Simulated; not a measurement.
# Mn3O8Cd2, r2SCAN: a self-consistent calculation at fixed positions

Program: an electronic-structure code (development build), plane waves with its own PAW datasets. The cell matches entry 1528776 of the Crystallography Open Database, at 1.042 times its volume per atom.

## Input

Lengths are in Å, energies in eV and positions fractional. Keys for the starting density, mixing and convergence are left out.

```yaml
crystal:
  lattice:
    - [0.0, 5.887801, 0.0]
    - [5.477237, -2.943901, 0.0]
    - [1.669782, 0.0, -4.712694]
  atoms:
    - { symbol: Mn, position: [0.261, 0.0, 0.0] }
    - { symbol: Mn, position: [0.739, 0.0, 0.0] }
    - { symbol: O, position: [0.082, 0.164, 0.101] }
    - { symbol: O, position: [0.918, 0.836, 0.899] }
    - { symbol: Mn, position: [0.0, 0.0, 0.5] }
    - { symbol: O, position: [0.324, 0.182, 0.61] }
    - { symbol: O, position: [0.142, 0.818, 0.39] }
    - { symbol: O, position: [0.676, 0.818, 0.39] }
    - { symbol: O, position: [0.858, 0.182, 0.61] }
    - { symbol: Cd, position: [0.7202, 0.4404, 0.343] }
    - { symbol: Cd, position: [0.2798, 0.5596, 0.657] }
    - { symbol: O, position: [0.601, 0.202, 0.066] }
    - { symbol: O, position: [0.399, 0.798, 0.934] }
kpoints:
  mp_grid: { grid: [4, 4, 4], shift: [0.0, 0.5, 0.0] }
magnetization:
  spin_polarized: false
scf:
  occupations: { method: methfessel_paxton, width: 0.0658 }
  lower_state_search: "off"
hamiltonian:
  pseudopotentials: { kind: paw }
  xc: r2scan
basis:
  ecutwfc: 500
```

## Result

- Free energy: -32792.8166 eV per cell, -2522.5244 eV per atom (its zero depends on the PAW datasets)
- Energy extrapolated to zero smearing: -32792.8164 eV per cell
- Valence electrons: 133
- k-points at the start of the run: 22
- Spin: not polarised

Electrons near each atom are the smooth valence density's integral over a sphere (radii in Å: Mn 1.40, O 0.95, Cd 1.40). The spheres may overlap, only waves up to 11 Å⁻¹ are summed, and the values aren't ionic charges.

| Atom | Electrons |
|---|---|
| Mn 1 | 15.96 |
| Mn 2 | 15.96 |
| O 3 | 5.75 |
| O 4 | 5.75 |
| Mn 5 | 16.06 |
| O 6 | 5.71 |
| O 7 | 5.71 |
| O 8 | 5.71 |
| O 9 | 5.71 |
| Cd 10 | 18.59 |
| Cd 11 | 18.59 |
| O 12 | 5.68 |
| O 13 | 5.68 |

Long-wave Fourier components of the smooth valence density, as its integral over the cell times exp(-iG·r), in electrons:

| h k l | d, Å | Re | Im |
|---|---|---|---|
| 0 1 0 | 5.163 | 24.8 | 0.00 |
| 1 0 0 | 5.115 | 7.33 | 0.00 |
| 1 -1 0 | 5.115 | 7.33 | 0.00 |
| 0 0 1 | 4.713 | -3.92 | 0.00 |
| 0 1 1 | 4.261 | 22.0 | 0.00 |
| 1 0 1 | 3.792 | 13.5 | 0.00 |
| 1 -1 -1 | 3.792 | 13.5 | 0.00 |
| 1 0 -1 | 3.211 | -34.0 | 0.00 |
| 1 -1 1 | 3.211 | -34.0 | 0.00 |
| 0 1 -1 | 3.015 | 30.3 | 0.00 |
| 1 1 0 | 2.971 | 25.8 | 0.00 |
| 1 -2 0 | 2.971 | 25.8 | 0.00 |
| 2 -1 0 | 2.944 | 17.1 | 0.00 |
| 1 1 1 | 2.922 | -35.5 | 0.00 |

This state isn't known to be the ground state.
